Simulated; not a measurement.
# CsOs, r2SCAN +U: a self-consistent calculation at fixed positions

Program: an electronic-structure code (development build), plane waves with its own PAW datasets. The cell is a known structure type with other elements put in, then strained and with its atoms displaced. It was generated, and needn't be a real material.

## Input

Lengths are in Å, energies in eV and positions fractional. Keys for the starting density, mixing and convergence are left out.

```yaml
crystal:
  lattice:
    - [3.837578, 0.034135, -0.014911]
    - [0.034135, 3.813786, 0.013493]
    - [-0.014911, 0.013493, 3.806088]
  atoms:
    - { symbol: Cs, position: [0.00838, 0.975969, 0.94375] }
    - { symbol: Os, position: [0.504148, 0.46672, 0.464148] }
kpoints:
  mp_grid: { grid: [5, 5, 5], shift: [0.0, 0.0, 0.0] }
magnetization:
  spin_polarized: false
scf:
  occupations: { method: tetrahedron }
  lower_state_search: "off"
hamiltonian:
  pseudopotentials: { kind: paw }
  xc: r2scan
  hubbard:
    projectors: all-electron-ortho-atomic
    sites: [{ species: Os, l: d, u: 1.81, j: 0.52 }]
basis:
  ecutwfc: 500
```

## Result

- Free energy: -17076.1154 eV per cell, -8538.0577 eV per atom (its zero depends on the PAW datasets)
- Valence electrons: 25
- k-points at the start of the run: 63
- Spin: not polarised

Electrons near each atom are the smooth valence density's integral over a sphere (radii in Å: Cs 1.40, Os 1.40). The spheres may overlap, only waves up to 11 Å⁻¹ are summed, and the values aren't ionic charges.

| Atom | Electrons |
|---|---|
| Cs 1 | 6.77 |
| Os 2 | 14.47 |

Eigenvalues of the Hubbard occupation matrices (for one spin):

- Os 2 5d: 0.51 0.51 0.89 0.92 0.93

Long-wave Fourier components of the smooth valence density, as its integral over the cell times exp(-iG·r), in electrons:

| h k l | d, Å | Re | Im |
|---|---|---|---|
| 1 0 0 | 3.837 | -6.79 | 0.06 |
| 0 1 0 | 3.813 | -6.58 | -1.65 |
| 0 0 1 | 3.806 | -6.75 | -0.99 |
| 1 1 0 | 2.729 | 10.4 | 1.73 |
| 1 0 -1 | 2.713 | 10.0 | -2.94 |
| 0 1 1 | 2.704 | 9.39 | 4.53 |
| 1 0 1 | 2.692 | 10.1 | 2.27 |
| 0 1 -1 | 2.684 | 10.3 | -0.58 |
| 1 -1 0 | 2.681 | 10.0 | -2.34 |
| 1 1 -1 | 2.218 | -5.13 | -0.04 |
| 1 1 1 | 2.217 | -4.70 | -1.98 |
| 1 -1 -1 | 2.203 | -4.60 | 2.15 |
| 1 -1 1 | 2.181 | -5.03 | 0.23 |
| 2 0 0 | 1.919 | 5.02 | -0.28 |

This state isn't known to be the ground state.
